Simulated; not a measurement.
# La2Se4V2O2, BLYP +U: a self-consistent calculation at fixed positions

Program: an electronic-structure code (development build), plane waves with its own PAW datasets. The cell is strained, with displaced atoms. It was generated, and needn't be a real material.

## Input

Lengths are in Å, energies in eV and positions fractional. Keys for the starting density, mixing and convergence are left out.

```yaml
crystal:
  lattice:
    - [0.009648, 3.909326, -0.015079]
    - [5.904722, -1.940122, 0.032506]
    - [-0.00748, 0.032807, -8.528391]
  atoms:
    - { symbol: La, position: [0.240457, 0.461376, 0.804104], spin: 0.0 }
    - { symbol: La, position: [0.770611, 0.533009, 0.194313], spin: 0.0 }
    - { symbol: Se, position: [0.956754, 0.9063, 0.800709], spin: 0.0 }
    - { symbol: Se, position: [0.053991, 0.094061, 0.197412], spin: 0.0 }
    - { symbol: Se, position: [0.627209, 0.284867, 0.535422], spin: 0.0 }
    - { symbol: Se, position: [0.344909, 0.703589, 0.469822], spin: 0.0 }
    - { symbol: V, position: [0.49441, 0.997519, 0.000992], spin: 2.0 }
    - { symbol: V, position: [0.007364, 0.006343, 0.501806], spin: 2.0 }
    - { symbol: O, position: [0.665053, 0.32247, 0.938899], spin: 0.0 }
    - { symbol: O, position: [0.332581, 0.669938, 0.050073], spin: 0.0 }
kpoints:
  mp_grid: { grid: [5, 3, 2], shift: [0.0, 0.5, 0.0] }
magnetization:
  spin_polarized: true
scf:
  occupations: { method: cold, width: 0.2397 }
hamiltonian:
  pseudopotentials: { kind: paw }
  xc: blyp
  hubbard:
    projectors: all-electron-ortho-atomic
    sites: [{ species: V, l: d, u_eff: 1.56 }, { species: O, l: p, u_eff: 0.0 }]
    v: [{ species: [V, O], l: [d, p], v: 0.38, r_cut: 2.379 }]
total_charge: 1
basis:
  ecutwfc: 420
```

## Result

- Free energy: -41458.9375 eV per cell, -4145.8937 eV per atom (its zero depends on the PAW datasets)
- Energy extrapolated to zero smearing: -41458.9457 eV per cell
- Valence electrons: 123
- k-points at the start of the run: 16
- Spin: collinear
- Total spin moment of the cell: about 3.4 μB

Electrons near each atom are the smooth valence density's integral over a sphere (radii in Å: La 1.40, Se 1.40, V 1.40, O 0.95). The spheres may overlap, only waves up to 11 Å⁻¹ are summed, and the values aren't ionic charges. The spin moments are the program's own, from other spheres that don't overlap.

| Atom | Electrons | Spin moment, μB |
|---|---|---|
| La 1 | 8.17 | 0.01 |
| La 2 | 8.12 | 0.01 |
| Se 3 | 15.11 | -0.05 |
| Se 4 | 15.11 | -0.04 |
| Se 5 | 15.09 | -0.05 |
| Se 6 | 15.04 | -0.05 |
| V 7 | 12.16 | 1.17 |
| V 8 | 11.90 | 1.80 |
| O 9 | 5.69 | -0.04 |
| O 10 | 5.69 | -0.03 |

Long-wave Fourier components of the smooth valence density, as its integral over the cell times exp(-iG·r), in electrons:

| h k l | d, Å | Re | Im |
|---|---|---|---|
| 0 0 1 | 8.528 | -2.77 | 1.04 |
| 0 1 0 | 5.910 | 18.2 | -0.96 |
| 0 1 -1 | 4.869 | 7.22 | 0.43 |
| 0 1 1 | 4.846 | 1.88 | 0.70 |
| 0 0 2 | 4.264 | 21.5 | -0.90 |
| 1 0 0 | 3.717 | 3.94 | -3.03 |
| 1 -1 0 | 3.706 | 5.12 | -1.75 |
| 0 1 -2 | 3.466 | 11.1 | 0.92 |
| 0 1 2 | 3.450 | -9.52 | -0.41 |
| 1 0 1 | 3.414 | -4.62 | 0.43 |
| 1 -1 1 | 3.410 | 2.39 | 0.69 |
| 1 0 -1 | 3.400 | 3.75 | 1.70 |
| 1 -1 -1 | 3.388 | -5.46 | 0.20 |
| 0 2 0 | 2.955 | 7.68 | -1.80 |

This state isn't known to be the ground state.
